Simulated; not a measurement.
# LaO6Ba2Hg, Hartree-Fock: a self-consistent calculation at fixed positions

Program: an electronic-structure code (development build), plane waves with its own PAW datasets. The cell is a known structure type with other elements put in, at an estimated volume. It was generated, and needn't be a real material.

## Input

Lengths are in Å, energies in eV and positions fractional. Keys for the starting density, mixing and convergence are left out.

```yaml
crystal:
  lattice:
    - [3.106949, 3.159955, 4.437234]
    - [3.110244, -3.138291, 4.437234]
    - [6.268306, 0.0, 0.0]
  atoms:
    - { symbol: La, position: [0.5, 0.5, 0.0] }
    - { symbol: O, position: [0.207, 0.749, 0.296] }
    - { symbol: O, position: [0.793, 0.251, 0.704] }
    - { symbol: O, position: [0.803, 0.247, 0.236] }
    - { symbol: O, position: [0.197, 0.753, 0.764] }
    - { symbol: Ba, position: [0.752, 0.74, 0.258] }
    - { symbol: Ba, position: [0.248, 0.26, 0.742] }
    - { symbol: Hg, position: [0.0, 0.0, 0.5] }
    - { symbol: O, position: [0.262, 0.188, 0.278] }
    - { symbol: O, position: [0.738, 0.812, 0.722] }
kpoints:
  mp_grid: { grid: [2, 2, 2], shift: [0, 0, 0] }
magnetization:
  spin_polarized: false
scf:
  occupations: { method: fermi_dirac }
hamiltonian:
  pseudopotentials: { kind: paw }
  xc: hf
basis:
  ecutwfc: 420
```

## Result

The hybrid ran on the mesh above. Its free energy and density were then corrected to a 4×4×4 mesh, by adding the change that a PBE run showed between the two meshes.

- Free energy: -34980.4020 eV per cell, -3498.0402 eV per atom (its zero depends on the PAW datasets)
- Valence electrons: 87
- k-points at the start of the run: 8
- Spin: not polarised

Electrons near each atom are the smooth valence density's integral over a sphere (radii in Å: La 1.40, O 0.95, Ba 1.40, Hg 1.40). The spheres may overlap, only waves up to 11 Å⁻¹ are summed, and the values aren't ionic charges.

| Atom | Electrons |
|---|---|
| La 1 | 8.07 |
| O 2 | 5.72 |
| O 3 | 5.72 |
| O 4 | 5.73 |
| O 5 | 5.73 |
| Ba 6 | 7.23 |
| Ba 7 | 7.23 |
| Hg 8 | 19.14 |
| O 9 | 5.72 |
| O 10 | 5.72 |

Long-wave Fourier components of the smooth valence density, as its integral over the cell times exp(-iG·r), in electrons:

| h k l | d, Å | Re | Im |
|---|---|---|---|
| 1 0 0 | 5.142 | 15.3 | 0.00 |
| 0 0 1 | 5.134 | -14.0 | 0.00 |
| 0 1 0 | 5.130 | 12.8 | 0.00 |
| 1 1 1 | 5.106 | -13.4 | 0.00 |
| 0 1 1 | 4.444 | -21.7 | 0.00 |
| 1 0 1 | 4.442 | -21.4 | 0.00 |
| 1 1 0 | 4.437 | 21.2 | 0.00 |
| 1 0 -1 | 3.149 | -15.5 | 0.00 |
| 1 -1 0 | 3.149 | 14.5 | 0.00 |
| 0 1 -1 | 3.143 | -15.8 | 0.00 |
| 2 1 1 | 3.135 | -15.7 | 0.00 |
| 1 1 2 | 3.134 | 15.1 | 0.00 |
| 1 2 1 | 3.131 | -15.8 | 0.00 |
| 1 -1 -1 | 2.687 | -4.44 | 0.00 |

This state isn't known to be the ground state.
